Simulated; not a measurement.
# S4Cu2, ωPBEh: a self-consistent calculation at fixed positions

Program: an electronic-structure code (development build), plane waves with its own PAW datasets. The cell is a known structure type with other elements put in, at an estimated volume. It was generated, and needn't be a real material.

## Input

Lengths are in Å, energies in eV and positions fractional. Keys for the starting density, mixing and convergence are left out.

```yaml
crystal:
  lattice:
    - [5.54796358, 0.0, 0.0]
    - [0.0, 5.54796358, 0.0]
    - [0.0, 0.0, 3.67931275]
  atoms:
    - { symbol: S, position: [0.30369, 0.30369, 0.0] }
    - { symbol: S, position: [0.19631, 0.80369, 0.5] }
    - { symbol: S, position: [0.69631, 0.69631, 0.0] }
    - { symbol: S, position: [0.80369, 0.19631, 0.5] }
    - { symbol: Cu, position: [0.0, 0.0, 0.0], spin: 1.0 }
    - { symbol: Cu, position: [0.5, 0.5, 0.5], spin: 1.0 }
kpoints:
  mp_grid: { grid: [2, 2, 3], shift: [0, 0, 0] }
magnetization:
  spin_polarized: true
scf:
  occupations: { method: methfessel_paxton, width: 0.0232 }
  lower_state_search: full
hamiltonian:
  pseudopotentials: { kind: paw }
  xc: wpbeh
basis:
  ecutwfc: 420
```

## Result

The hybrid ran on the mesh above. Its free energy and density were then corrected to a 3×3×5 mesh, by adding the change that a PBE run showed between the two meshes.

- Free energy: -16858.4498 eV per cell, -2809.7416 eV per atom (its zero depends on the PAW datasets)
- Valence electrons: 62
- Spin: collinear
- Total spin moment of the cell: about 0.8 μB

Electrons near each atom are the smooth valence density's integral over a sphere (radii in Å: S 1.32, Cu 1.40). The spheres may overlap, only waves up to 11 Å⁻¹ are summed, and the values aren't ionic charges. The spin moments are the program's own, from other spheres that don't overlap.

| Atom | Electrons | Spin moment, μB |
|---|---|---|
| S 1 | 5.08 | 0.05 |
| S 2 | 5.08 | 0.11 |
| S 3 | 5.08 | 0.11 |
| S 4 | 5.08 | 0.05 |
| Cu 5 | 18.73 | 0.10 |
| Cu 6 | 18.73 | 0.10 |

Long-wave Fourier components of the smooth valence density, as its integral over the cell times exp(-iG·r), in electrons:

| h k l | d, Å | Re | Im |
|---|---|---|---|
| 1 1 0 | 3.923 | 33.3 | 0.01 |
| 1 -1 0 | 3.923 | 33.3 | 0.01 |
| 0 1 1 | 3.066 | 25.8 | 0.00 |
| 0 1 -1 | 3.066 | 25.8 | 0.00 |
| 1 0 1 | 3.066 | 25.8 | -0.01 |
| 1 0 -1 | 3.066 | 25.8 | -0.01 |
| 0 2 0 | 2.774 | 21.3 | 0.00 |
| 2 0 0 | 2.774 | 21.3 | -0.01 |
| 1 1 1 | 2.684 | -7.24 | 0.00 |
| 1 1 -1 | 2.684 | -7.24 | 0.00 |
| 1 -1 1 | 2.684 | 7.23 | 0.00 |
| 1 -1 -1 | 2.684 | 7.23 | 0.00 |
| 1 2 0 | 2.481 | 4.01 | 0.01 |
| 1 -2 0 | 2.481 | -4.01 | -0.01 |

This state isn't known to be the ground state.
